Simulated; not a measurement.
# Ge2Os2Nd, r2SCAN +U: a self-consistent calculation at fixed positions

Program: an electronic-structure code (development build), plane waves with its own PAW datasets. The cell is a known structure type with other elements put in, at an estimated volume. It was generated, and needn't be a real material.

## Input

Lengths are in Å, energies in eV and positions fractional. Keys for the starting density, mixing and convergence are left out.

```yaml
crystal:
  lattice:
    - [0.0, 4.28271, 0.0]
    - [4.28271, 0.0, 0.0]
    - [2.141355, 2.141355, -5.08062]
  symmetry: { detect: false, time_reversal: true }
  atoms:
    - { symbol: Ge, position: [0.375, 0.375, 0.25] }
    - { symbol: Ge, position: [0.625, 0.625, 0.75] }
    - { symbol: Os, position: [0.75, 0.25, 0.5] }
    - { symbol: Os, position: [0.25, 0.75, 0.5] }
    - { symbol: Nd, position: [0.0, 0.0, 0.0] }
kpoints:
  mp_grid: { grid: [5, 5, 4], shift: [0.0, 0.0, 0.0] }
magnetization:
  spin_polarized: false
scf:
  occupations: { method: fermi_dirac }
hamiltonian:
  pseudopotentials: { kind: paw }
  xc: r2scan
  hubbard:
    projectors: atomic
    sites: [{ species: Nd, l: f, u: 5.28, j: 0.45 }]
basis:
  ecutwfc: 500
```

## Result

- Free energy: -38743.7621 eV per cell, -7748.7524 eV per atom (its zero depends on the PAW datasets)
- Energy extrapolated to zero smearing: -38743.6819 eV per cell
- Valence electrons: 74
- k-points at the start of the run: 51
- Spin: not polarised

Electrons near each atom are the smooth valence density's integral over a sphere (radii in Å: Ge 1.40, Os 1.40, Nd 1.40). The spheres may overlap, only waves up to 11 Å⁻¹ are summed, and the values aren't ionic charges.

| Atom | Electrons |
|---|---|
| Ge 1 | 13.53 |
| Ge 2 | 13.53 |
| Os 3 | 14.97 |
| Os 4 | 14.97 |
| Nd 5 | 11.55 |

Eigenvalues of the Hubbard occupation matrices (for one spin):

- Nd 5 4f: 0.01 0.01 0.01 0.01 0.01 0.73 0.97

Long-wave Fourier components of the smooth valence density, as its integral over the cell times exp(-iG·r), in electrons:

| h k l | d, Å | Re | Im |
|---|---|---|---|
| 0 0 1 | 5.081 | -15.8 | 0.00 |
| 0 1 0 | 3.946 | -6.92 | 0.00 |
| 0 1 1 | 3.946 | -6.93 | 0.00 |
| 1 0 0 | 3.946 | -6.94 | 0.00 |
| 1 0 1 | 3.946 | -6.94 | 0.00 |
| 1 1 1 | 3.028 | 7.69 | 0.00 |
| 1 -1 0 | 3.028 | 7.69 | 0.00 |
| 0 1 2 | 2.657 | 18.3 | 0.00 |
| 0 1 -1 | 2.657 | 18.3 | 0.00 |
| 1 0 2 | 2.657 | 18.2 | 0.00 |
| 1 0 -1 | 2.657 | 18.2 | 0.00 |
| 1 1 0 | 2.601 | 20.8 | 0.00 |
| 1 1 2 | 2.601 | 20.8 | 0.00 |
| 1 -1 1 | 2.601 | 20.8 | 0.00 |

This state isn't known to be the ground state.
